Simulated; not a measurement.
# Zn2Sb2Na2, a composed functional +U: a self-consistent calculation at fixed positions

Program: an electronic-structure code (development build), plane waves with its own PAW datasets. The cell is a crystal's, with a point defect. It was generated, and needn't be a real material.

## Input

Lengths are in Å, energies in eV and positions fractional. Keys for the starting density, mixing and convergence are left out.

```yaml
crystal:
  lattice:
    - [4.463108, -0.003703, 0.0118]
    - [-0.003703, 4.428282, -0.005164]
    - [0.019906, -0.008711, 7.522313]
  atoms:
    - { symbol: Zn, position: [0.760963, 0.211676, 0.493884] }
    - { symbol: Sb, position: [0.262811, 0.755224, 0.488862] }
    - { symbol: Na, position: [0.209209, 0.276136, 0.121454] }
    - { symbol: Na, position: [0.771593, 0.756822, 0.847359] }
    - { symbol: Zn, position: [0.305689, 0.181668, 0.762547] }
    - { symbol: Sb, position: [0.766941, 0.750616, 0.274609] }
kpoints:
  mp_grid: { grid: [4, 4, 3], shift: [0.5, 0.0, 0.0] }
magnetization:
  spin_polarized: false
scf:
  occupations: { method: fermi_dirac, width: 0.0156 }
  lower_state_search: "off"
hamiltonian:
  pseudopotentials: { kind: paw }
  xc: { exchange: r2scan, correlation: pbe }
  hubbard:
    projectors: all-electron-ortho-atomic
    sites: [{ species: Zn, l: d, u_eff: 4.78 }]
basis:
  ecutwfc: 500
```

## Result

- Free energy: -22623.9982 eV per cell, -3770.6664 eV per atom (its zero depends on the PAW datasets)
- Energy extrapolated to zero smearing: -22623.9971 eV per cell
- Valence electrons: 72
- k-points at the start of the run: 24
- Spin: not polarised

Electrons near each atom are the smooth valence density's integral over a sphere (radii in Å: Zn 1.40, Sb 1.40, Na 1.40). The spheres may overlap, only waves up to 11 Å⁻¹ are summed, and the values aren't ionic charges.

| Atom | Electrons |
|---|---|
| Zn 1 | 11.14 |
| Sb 2 | 13.18 |
| Na 3 | 8.26 |
| Na 4 | 8.21 |
| Zn 5 | 11.06 |
| Sb 6 | 13.27 |

Eigenvalues of the Hubbard occupation matrices (for one spin):

- Zn 1 3d: 1.00 1.00 1.00 1.00 1.00
- Zn 5 3d: 1.00 1.00 1.00 1.00 1.00

Long-wave Fourier components of the smooth valence density, as the integral over the cell of the density times exp(-iG·r), in electrons:

| h k l | d, Å | Re | Im |
|---|---|---|---|
| 0 0 1 | 7.522 | -15.0 | -2.50 |
| 1 0 0 | 4.463 | 0.49 | 0.74 |
| 0 1 0 | 4.428 | 6.09 | 4.09 |
| 1 0 1 | 3.847 | 9.94 | -7.04 |
| 1 0 -1 | 3.829 | -6.63 | 2.58 |
| 0 1 -1 | 3.820 | -11.6 | -9.57 |
| 0 1 1 | 3.812 | 5.74 | 0.19 |
| 0 0 2 | 3.761 | -1.70 | 6.49 |
| 1 -1 0 | 3.146 | 10.8 | -1.83 |
| 1 1 0 | 3.141 | -13.5 | 1.36 |
| 1 -1 1 | 2.908 | 31.2 | -2.24 |
| 1 1 1 | 2.901 | -24.3 | -1.84 |
| 1 -1 -1 | 2.897 | 16.3 | -1.20 |
| 1 1 -1 | 2.896 | -24.7 | 0.98 |

This state isn't known to be the ground state.
